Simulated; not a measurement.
# Cd4As6Br2Zn, r2SCAN: a self-consistent calculation at fixed positions

Program: an electronic-structure code (development build), plane waves with its own PAW datasets. The cell is a crystal's, with a point defect. It was generated, and needn't be a real material.

## Input

Lengths are in Å, energies in eV and positions fractional. Keys for the starting density, mixing and convergence are left out.

```yaml
crystal:
  lattice:
    - [4.364175, 4.859291, 0.00257]
    - [4.313873, -4.814988, 0.044436]
    - [1.594636, 0.043221, -8.246453]
  atoms:
    - { symbol: Cd, position: [0.142787, 0.830601, 0.980415] }
    - { symbol: Cd, position: [0.850163, 0.184773, 0.523376] }
    - { symbol: Cd, position: [0.632561, 0.347249, 0.912579] }
    - { symbol: Cd, position: [0.360771, 0.633241, 0.461974] }
    - { symbol: As, position: [0.161961, 0.05952, 0.66974] }
    - { symbol: As, position: [0.108014, 0.206823, 0.17528] }
    - { symbol: As, position: [0.985253, 0.424039, 0.986974] }
    - { symbol: As, position: [0.460054, 0.04265, 0.444884] }
    - { symbol: As, position: [0.46521, 0.291941, 0.249964] }
    - { symbol: As, position: [0.333719, 0.397156, 0.7514] }
    - { symbol: Br, position: [0.632977, 0.872216, 0.951667] }
    - { symbol: Br, position: [0.886724, 0.642042, 0.45377] }
    - { symbol: Zn, position: [0.700499, 0.558057, 0.219303] }
kpoints:
  mp_grid: { grid: [3, 3, 2], shift: [0.0, 0.5, 0.5] }
magnetization:
  spin_polarized: false
scf:
  occupations: { method: fermi_dirac, width: 0.125 }
  lower_state_search: "off"
hamiltonian:
  pseudopotentials: { kind: paw }
  xc: r2scan
basis:
  ecutwfc: 500
```

## Result

- Free energy: -71172.0112 eV per cell, -5474.7701 eV per atom (its zero depends on the PAW datasets)
- Energy extrapolated to zero smearing: -71171.9103 eV per cell
- Valence electrons: 196
- k-points at the start of the run: 9
- Spin: not polarised

Electrons near each atom are the smooth valence density's integral over a sphere (radii in Å: Cd 1.40, As 1.40, Br 1.40, Zn 1.40). The spheres may overlap, only waves up to 11 Å⁻¹ are summed, and the values aren't ionic charges.

| Atom | Electrons |
|---|---|
| Cd 1 | 18.55 |
| Cd 2 | 18.59 |
| Cd 3 | 18.77 |
| Cd 4 | 18.66 |
| As 5 | 13.97 |
| As 6 | 14.07 |
| As 7 | 14.21 |
| As 8 | 14.29 |
| As 9 | 14.54 |
| As 10 | 13.99 |
| Br 11 | 6.02 |
| Br 12 | 6.08 |
| Zn 13 | 11.37 |

Long-wave Fourier components of the smooth valence density, as its integral over the cell times exp(-iG·r), in electrons:

| h k l | d, Å | Re | Im |
|---|---|---|---|
| 0 0 1 | 8.255 | 0.51 | -4.41 |
| 1 0 0 | 6.425 | -6.64 | -18.3 |
| 0 1 0 | 6.371 | -13.3 | -38.5 |
| 1 0 1 | 5.468 | 28.7 | 13.4 |
| 0 1 1 | 5.400 | -16.3 | 6.94 |
| 1 -1 0 | 4.837 | 1.08 | -16.7 |
| 0 1 -1 | 4.749 | -20.1 | -5.81 |
| 1 0 -1 | 4.748 | 10.4 | -3.92 |
| 1 1 0 | 4.264 | 28.4 | -12.2 |
| 1 -1 1 | 4.189 | -2.56 | -34.6 |
| 1 -1 -1 | 4.158 | 4.48 | -31.9 |
| 0 0 2 | 4.127 | 33.9 | 12.1 |
| 1 1 1 | 4.111 | -12.9 | 15.2 |
| 1 0 2 | 3.726 | 8.43 | -18.1 |

This state isn't known to be the ground state.
